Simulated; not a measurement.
# W6B6Ir2, r2SCAN: a self-consistent calculation at fixed positions

Program: an electronic-structure code (development build), plane waves with its own PAW datasets. The cell is a known structure type with other elements put in, at an estimated volume. It was generated, and needn't be a real material.

## Input

Lengths are in Å, energies in eV and positions fractional. Keys for the starting density, mixing and convergence are left out.

```yaml
crystal:
  lattice:
    - [3.242739, 0.0, 0.0]
    - [1.621369, -4.303553, 0.0]
    - [0.0, 0.0, -10.963789]
  atoms:
    - { symbol: W, position: [0.2101, 0.5798, 0.8936] }
    - { symbol: W, position: [0.7899, 0.4202, 0.3936] }
    - { symbol: W, position: [0.7899, 0.4202, 0.1064] }
    - { symbol: W, position: [0.2101, 0.5798, 0.6064] }
    - { symbol: B, position: [0.9071, 0.1858, 0.8864] }
    - { symbol: B, position: [0.0929, 0.8142, 0.3864] }
    - { symbol: B, position: [0.0929, 0.8142, 0.1136] }
    - { symbol: B, position: [0.9071, 0.1858, 0.6136] }
    - { symbol: W, position: [0.5, 0.0, 0.75] }
    - { symbol: W, position: [0.5, 0.0, 0.25] }
    - { symbol: B, position: [0.7953, 0.4094, 0.75] }
    - { symbol: B, position: [0.2047, 0.5906, 0.25] }
    - { symbol: Ir, position: [0.5, 0.0, 0.0] }
    - { symbol: Ir, position: [0.5, 0.0, 0.5] }
kpoints:
  mp_grid: { grid: [6, 4, 2], shift: [0.5, 0.5, 0.5] }
magnetization:
  spin_polarized: false
scf:
  occupations: { method: fermi_dirac }
  lower_state_search: "off"
hamiltonian:
  pseudopotentials: { kind: paw }
  xc: r2scan
basis:
  ecutwfc: 500
```

## Result

- Free energy: -87224.6951 eV per cell, -6230.3354 eV per atom (its zero depends on the PAW datasets)
- Energy extrapolated to zero smearing: -87224.5924 eV per cell
- Valence electrons: 136
- k-points at the start of the run: 12
- Spin: not polarised

Electrons near each atom are the smooth valence density's integral over a sphere (radii in Å: W 1.40, B 1.15, Ir 1.40). The spheres may overlap, only waves up to 11 Å⁻¹ are summed, and the values aren't ionic charges.

| Atom | Electrons |
|---|---|
| W 1 | 12.70 |
| W 2 | 12.70 |
| W 3 | 12.70 |
| W 4 | 12.70 |
| B 5 | 3.36 |
| B 6 | 3.36 |
| B 7 | 3.36 |
| B 8 | 3.36 |
| W 9 | 12.79 |
| W 10 | 12.79 |
| B 11 | 3.36 |
| B 12 | 3.36 |
| Ir 13 | 16.77 |
| Ir 14 | 16.77 |

Long-wave Fourier components of the smooth valence density, as its integral over the cell times exp(-iG·r), in electrons:

| h k l | d, Å | Re | Im |
|---|---|---|---|
| 0 0 2 | 5.482 | 13.1 | 0.00 |
| 0 1 0 | 4.304 | 10.5 | 0.00 |
| 0 1 1 | 4.006 | -4.67 | 0.00 |
| 0 1 -1 | 4.006 | 4.67 | 0.00 |
| 0 1 2 | 3.385 | 1.88 | 0.00 |
| 0 1 -2 | 3.385 | 1.88 | 0.00 |
| 1 0 0 | 3.034 | -22.2 | 0.00 |
| 1 1 0 | 3.034 | -22.2 | 0.00 |
| 1 0 1 | 2.925 | 12.6 | 0.00 |
| 1 0 -1 | 2.925 | -12.6 | 0.00 |
| 1 1 1 | 2.925 | -12.6 | 0.00 |
| 1 1 -1 | 2.925 | 12.6 | 0.00 |
| 0 1 3 | 2.786 | -9.17 | 0.00 |
| 0 1 -3 | 2.786 | 9.17 | 0.00 |

This state isn't known to be the ground state.
